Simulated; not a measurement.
# Hg4Ce2, r2SCAN: a self-consistent calculation at fixed positions

Program: an electronic-structure code (development build), plane waves with its own PAW datasets. The cell is a known structure type with other elements put in, at an estimated volume. It was generated, and needn't be a real material.

## Input

Lengths are in Å, energies in eV and positions fractional. Keys for the starting density, mixing and convergence are left out.

```yaml
crystal:
  lattice:
    - [0.0, 4.18131544, 4.18131544]
    - [4.18131544, 0.0, 4.18131544]
    - [4.18131544, 4.18131544, 0.0]
  atoms:
    - { symbol: Hg, position: [0.625, 0.625, 0.625] }
    - { symbol: Hg, position: [0.125, 0.625, 0.625] }
    - { symbol: Hg, position: [0.625, 0.625, 0.125] }
    - { symbol: Hg, position: [0.625, 0.125, 0.625] }
    - { symbol: Ce, position: [0.0, 0.0, 0.0] }
    - { symbol: Ce, position: [0.25, 0.25, 0.25] }
kpoints:
  mp_grid: { grid: [4, 4, 4], shift: [0.0, 0.0, 0.0] }
magnetization:
  spin_polarized: false
scf:
  occupations: { method: fermi_dirac, width: 0.0166 }
  lower_state_search: standard
hamiltonian:
  pseudopotentials: { kind: paw }
  xc: r2scan
basis:
  ecutwfc: 500
```

## Result

- Free energy: -68491.8316 eV per cell, -11415.3053 eV per atom (its zero depends on the PAW datasets)
- Energy extrapolated to zero smearing: -68491.8207 eV per cell
- Valence electrons: 104
- k-points at the start of the run: 8
- Spin: not polarised

Electrons near each atom are the smooth valence density's integral over a sphere (radii in Å: Hg 1.40, Ce 1.40). The spheres may overlap, only waves up to 11 Å⁻¹ are summed, and the values aren't ionic charges.

| Atom | Electrons |
|---|---|
| Hg 1 | 18.72 |
| Hg 2 | 18.72 |
| Hg 3 | 18.72 |
| Hg 4 | 18.72 |
| Ce 5 | 9.28 |
| Ce 6 | 9.28 |

Long-wave Fourier components of the smooth valence density, as the integral over the cell of the density times exp(-iG·r), in electrons:

| h k l | d, Å | Re | Im |
|---|---|---|---|
| 0 0 1 | 4.828 | -15.4 | 15.4 |
| 0 1 0 | 4.828 | -15.4 | 15.4 |
| 1 0 0 | 4.828 | -15.4 | 15.4 |
| 1 1 1 | 4.828 | -15.4 | -15.4 |
| 1 2 1 | 2.957 | 8.65 | 0.00 |
| 2 1 1 | 2.957 | 8.65 | 0.00 |
| 0 1 -1 | 2.957 | 8.65 | 0.00 |
| 1 0 -1 | 2.957 | 8.65 | 0.00 |
| 1 1 2 | 2.957 | 8.65 | 0.00 |
| 1 -1 0 | 2.957 | 8.65 | 0.00 |
| 0 1 2 | 2.521 | 18.2 | 18.2 |
| 0 2 1 | 2.521 | 18.2 | 18.2 |
| 1 0 2 | 2.521 | 18.2 | 18.2 |
| 1 1 -1 | 2.521 | 18.2 | -18.2 |

This state isn't known to be the ground state. Spin polarisation was switched off, and a magnetic state may lie much lower.
